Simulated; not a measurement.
# Ca4Sn12, r2SCAN: a self-consistent calculation at fixed positions

Program: an electronic-structure code (development build), plane waves with its own PAW datasets. The cell is a slab in vacuum. It was generated, and needn't be a real material.

## Input

Lengths are in Å, energies in eV and positions fractional. Keys for the starting density, mixing and convergence are left out.

```yaml
crystal:
  lattice:
    - [4.673326, 0.0, 0.0]
    - [0.104384, 4.76712, 0.0]
    - [0.0, 0.0, 33.43774644]
  atoms:
    - { symbol: Ca, position: [0.036579, 0.07157, 0.33003189] }
    - { symbol: Ca, position: [0.077092, 0.038402, 0.46808676] }
    - { symbol: Ca, position: [0.040934, 0.986441, 0.60824059] }
    - { symbol: Ca, position: [0.115719, 0.049836, 0.74579627] }
    - { symbol: Sn, position: [0.519487, 0.012256, 0.25420373] }
    - { symbol: Sn, position: [0.530798, 0.003414, 0.40327595] }
    - { symbol: Sn, position: [0.55232, 0.968101, 0.54574166] }
    - { symbol: Sn, position: [0.589301, 0.0147, 0.67469718] }
    - { symbol: Sn, position: [0.521013, 0.495261, 0.33401919] }
    - { symbol: Sn, position: [0.51631, 0.488522, 0.4694533] }
    - { symbol: Sn, position: [0.537933, 0.528884, 0.59872629] }
    - { symbol: Sn, position: [0.65176, 0.547042, 0.74542967] }
    - { symbol: Sn, position: [0.033508, 0.542574, 0.26077358] }
    - { symbol: Sn, position: [0.05187, 0.509213, 0.39255188] }
    - { symbol: Sn, position: [0.105789, 0.477321, 0.54054771] }
    - { symbol: Sn, position: [0.077193, 0.548441, 0.6730592] }
kpoints:
  mp_grid: { grid: [4, 4, 1], shift: [0.0, 0.5, 0.0] }
magnetization:
  spin_polarized: false
scf:
  occupations: { method: methfessel_paxton, width: 0.2176 }
  lower_state_search: "off"
hamiltonian:
  pseudopotentials: { kind: paw }
  xc: r2scan
efield:
  axis: 3
  dipole_correction: true
basis:
  ecutwfc: 500
```

## Result

- Free energy: -79752.6320 eV per cell, -4984.5395 eV per atom (its zero depends on the PAW datasets)
- Energy extrapolated to zero smearing: -79752.6374 eV per cell
- Valence electrons: 208
- k-points at the start of the run: 8
- Spin: not polarised

Electrons near each atom are the smooth valence density's integral over a sphere (radii in Å: Ca 1.40, Sn 1.40). The spheres may overlap, only waves up to 11 Å⁻¹ are summed, and the values aren't ionic charges.

| Atom | Electrons |
|---|---|
| Ca 1 | 8.51 |
| Ca 2 | 8.48 |
| Ca 3 | 8.55 |
| Ca 4 | 8.37 |
| Sn 5 | 12.05 |
| Sn 6 | 12.23 |
| Sn 7 | 12.31 |
| Sn 8 | 12.20 |
| Sn 9 | 12.24 |
| Sn 10 | 12.23 |
| Sn 11 | 12.35 |
| Sn 12 | 12.20 |
| Sn 13 | 12.10 |
| Sn 14 | 12.25 |
| Sn 15 | 12.29 |
| Sn 16 | 12.21 |

Long-wave Fourier components of the smooth valence density, as its integral over the cell times exp(-iG·r), in electrons:

| h k l | d, Å | Re | Im |
|---|---|---|---|
| 0 0 1 | 33.438 | -118 | 0.54 |
| 0 0 2 | 16.719 | -19.0 | -2.50 |
| 0 0 3 | 11.146 | 34.9 | 3.49 |
| 0 0 4 | 8.359 | 15.6 | -2.20 |
| 0 0 5 | 6.688 | -8.53 | 3.20 |
| 0 0 6 | 5.573 | -25.1 | -9.40 |
| 0 0 7 | 4.777 | 9.27 | 12.9 |
| 0 1 0 | 4.767 | -13.8 | 2.64 |
| 0 1 1 | 4.719 | 2.72 | 0.15 |
| 0 1 -1 | 4.719 | 14.9 | -0.01 |
| 1 0 0 | 4.672 | -13.8 | -2.70 |
| 1 0 1 | 4.627 | 3.64 | 6.24 |
| 1 0 -1 | 4.627 | 17.6 | 5.01 |
| 0 1 2 | 4.584 | 8.06 | -7.38 |

This state isn't known to be the ground state.
